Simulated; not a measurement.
# Ba2Au4F8, a composed functional: a self-consistent calculation at fixed positions

Program: an electronic-structure code (development build), plane waves with its own PAW datasets. The cell is a known structure type with other elements put in, then strained and with its atoms displaced. It was generated, and needn't be a real material.

## Input

Lengths are in Å, energies in eV and positions fractional. Keys for the starting density, mixing and convergence are left out.

```yaml
crystal:
  lattice:
    - [-0.083848, 6.511161, 0.064317]
    - [6.526124, -0.083848, 0.029392]
    - [3.197708, 3.162385, -5.14473]
  atoms:
    - { symbol: Ba, position: [0.368963, 0.121787, 0.747836] }
    - { symbol: Ba, position: [0.638398, 0.888179, 0.242407] }
    - { symbol: Au, position: [0.492694, 0.496749, 0.001275] }
    - { symbol: Au, position: [0.00318, 0.503312, 0.492541] }
    - { symbol: Au, position: [0.004337, 0.501645, 0.992779] }
    - { symbol: Au, position: [0.994003, 0.999439, 0.502958] }
    - { symbol: F, position: [0.341369, 0.472222, 0.342585] }
    - { symbol: F, position: [0.978754, 0.318205, 0.838841] }
    - { symbol: F, position: [0.807669, 0.179433, 0.342428] }
    - { symbol: F, position: [0.669549, 0.840808, 0.84578] }
    - { symbol: F, position: [0.653562, 0.518141, 0.661815] }
    - { symbol: F, position: [0.023353, 0.685913, 0.160596] }
    - { symbol: F, position: [0.186515, 0.819104, 0.658651] }
    - { symbol: F, position: [0.32075, 0.149791, 0.155094] }
kpoints:
  mp_grid: { grid: [3, 3, 4], shift: [0.5, 0.0, 0.0] }
magnetization:
  spin_polarized: false
scf:
  occupations: { method: cold, width: 0.0355 }
  lower_state_search: "off"
hamiltonian:
  pseudopotentials: { kind: paw }
  xc: { exchange: rpbe, correlation: pbe }
basis:
  ecutwfc: 420
```

## Result

- Free energy: -71047.9631 eV per cell, -5074.8545 eV per atom (its zero depends on the PAW datasets)
- Energy extrapolated to zero smearing: -71047.9633 eV per cell
- Valence electrons: 152
- k-points at the start of the run: 19
- Spin: not polarised

Electrons near each atom are the smooth valence density's integral over a sphere (radii in Å: Ba 1.40, Au 1.40, F 0.96). The spheres may overlap, only waves up to 11 Å⁻¹ are summed, and the values aren't ionic charges.

| Atom | Electrons |
|---|---|
| Ba 1 | 7.36 |
| Ba 2 | 7.35 |
| Au 3 | 18.27 |
| Au 4 | 18.27 |
| Au 5 | 18.28 |
| Au 6 | 18.15 |
| F 7 | 6.80 |
| F 8 | 6.82 |
| F 9 | 6.79 |
| F 10 | 6.79 |
| F 11 | 6.79 |
| F 12 | 6.82 |
| F 13 | 6.80 |
| F 14 | 6.78 |

Long-wave Fourier components of the smooth valence density, as its integral over the cell times exp(-iG·r), in electrons:

| h k l | d, Å | Re | Im |
|---|---|---|---|
| 1 0 0 | 5.565 | 28.1 | -1.00 |
| 0 1 0 | 5.548 | -27.7 | -0.18 |
| 0 1 1 | 5.501 | -28.3 | -0.24 |
| 1 0 1 | 5.466 | -27.9 | -1.29 |
| 0 0 1 | 5.191 | 0.34 | 0.27 |
| 1 -1 0 | 4.669 | -0.69 | 0.88 |
| 1 1 1 | 4.549 | 1.57 | -0.04 |
| 1 -1 -1 | 3.484 | -6.22 | 0.18 |
| 1 -1 1 | 3.458 | 6.12 | 0.57 |
| 1 1 0 | 3.457 | -6.57 | 2.77 |
| 1 1 2 | 3.387 | 5.60 | -0.92 |
| 0 2 1 | 3.262 | -20.6 | 0.04 |
| 2 0 1 | 3.254 | 21.1 | 1.01 |
| 1 0 -1 | 3.081 | -17.1 | -0.90 |

This state isn't known to be the ground state.
